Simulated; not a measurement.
# O6H6Y2, PBE: a self-consistent calculation at fixed positions

Program: an electronic-structure code (development build), plane waves with its own PAW datasets. The cell is strained, with displaced atoms. It was generated, and needn't be a real material.

## Input

Lengths are in Å, energies in eV and positions fractional. Keys for the starting density, mixing and convergence are left out.

```yaml
crystal:
  lattice:
    - [6.453812, -0.00432, -0.000941]
    - [-3.230647, 5.58885, 1.3e-05]
    - [-0.000532, -0.000299, 3.650914]
  atoms:
    - { symbol: O, position: [0.39022, 0.30643, 0.297072] }
    - { symbol: O, position: [0.06568, 0.394951, 0.761832] }
    - { symbol: O, position: [0.681095, 0.067459, 0.229879] }
    - { symbol: O, position: [0.629641, 0.706285, 0.735638] }
    - { symbol: O, position: [0.918765, 0.602679, 0.246595] }
    - { symbol: O, position: [0.312714, 0.917494, 0.757717] }
    - { symbol: H, position: [0.249132, 0.148844, 0.269075] }
    - { symbol: H, position: [0.112331, 0.264184, 0.759249] }
    - { symbol: H, position: [0.8502, 0.127208, 0.297323] }
    - { symbol: H, position: [0.745271, 0.869387, 0.767059] }
    - { symbol: H, position: [0.892836, 0.741812, 0.231801] }
    - { symbol: H, position: [0.133372, 0.872922, 0.761375] }
    - { symbol: "Y", position: [0.336383, 0.665716, 0.237382] }
    - { symbol: "Y", position: [0.679977, 0.34354, 0.706897] }
kpoints:
  mp_grid: { grid: [3, 3, 5], shift: [0.5, 0.5, 0.5] }
magnetization:
  spin_polarized: false
scf:
  occupations: { method: fermi_dirac }
  lower_state_search: "off"
hamiltonian:
  pseudopotentials: { kind: paw }
  xc: pbe
basis:
  ecutwfc: 420
```

## Result

- Free energy: -11208.6636 eV per cell, -800.6188 eV per atom (its zero depends on the PAW datasets)
- Energy extrapolated to zero smearing: -11208.6636 eV per cell
- Valence electrons: 64
- k-points at the start of the run: 23
- Spin: not polarised

Electrons near each atom are the smooth valence density's integral over a sphere (radii in Å: O 0.95, H 0.66, Y 1.40). The spheres may overlap, only waves up to 11 Å⁻¹ are summed, and the values aren't ionic charges.

| Atom | Electrons |
|---|---|
| O 1 | 5.84 |
| O 2 | 5.80 |
| O 3 | 5.82 |
| O 4 | 5.85 |
| O 5 | 5.83 |
| O 6 | 5.76 |
| H 7 | 1.05 |
| H 8 | 0.92 |
| H 9 | 1.01 |
| H 10 | 1.13 |
| H 11 | 0.99 |
| H 12 | 0.89 |
| Y 13 | 8.69 |
| Y 14 | 8.76 |

Long-wave Fourier components of the smooth valence density, as its integral over the cell times exp(-iG·r), in electrons:

| h k l | d, Å | Re | Im |
|---|---|---|---|
| 1 -1 0 | 5.592 | -10.4 | 0.06 |
| 0 1 0 | 5.587 | -9.38 | 0.78 |
| 1 0 0 | 5.585 | -8.54 | 1.37 |
| 0 0 1 | 3.651 | -1.81 | 0.03 |
| 1 -2 0 | 3.228 | 1.16 | 0.80 |
| 2 -1 0 | 3.227 | -1.17 | -0.19 |
| 1 1 0 | 3.224 | -2.19 | -0.84 |
| 1 -1 -1 | 3.057 | -3.54 | 2.78 |
| 1 -1 1 | 3.057 | 0.04 | 2.05 |
| 1 0 -1 | 3.056 | 4.26 | -2.05 |
| 0 1 -1 | 3.056 | 0.19 | 2.34 |
| 0 1 1 | 3.056 | 2.66 | 2.42 |
| 1 0 1 | 3.055 | -0.65 | 0.31 |
| 2 -2 0 | 2.796 | -5.09 | -0.57 |

This state isn't known to be the ground state.
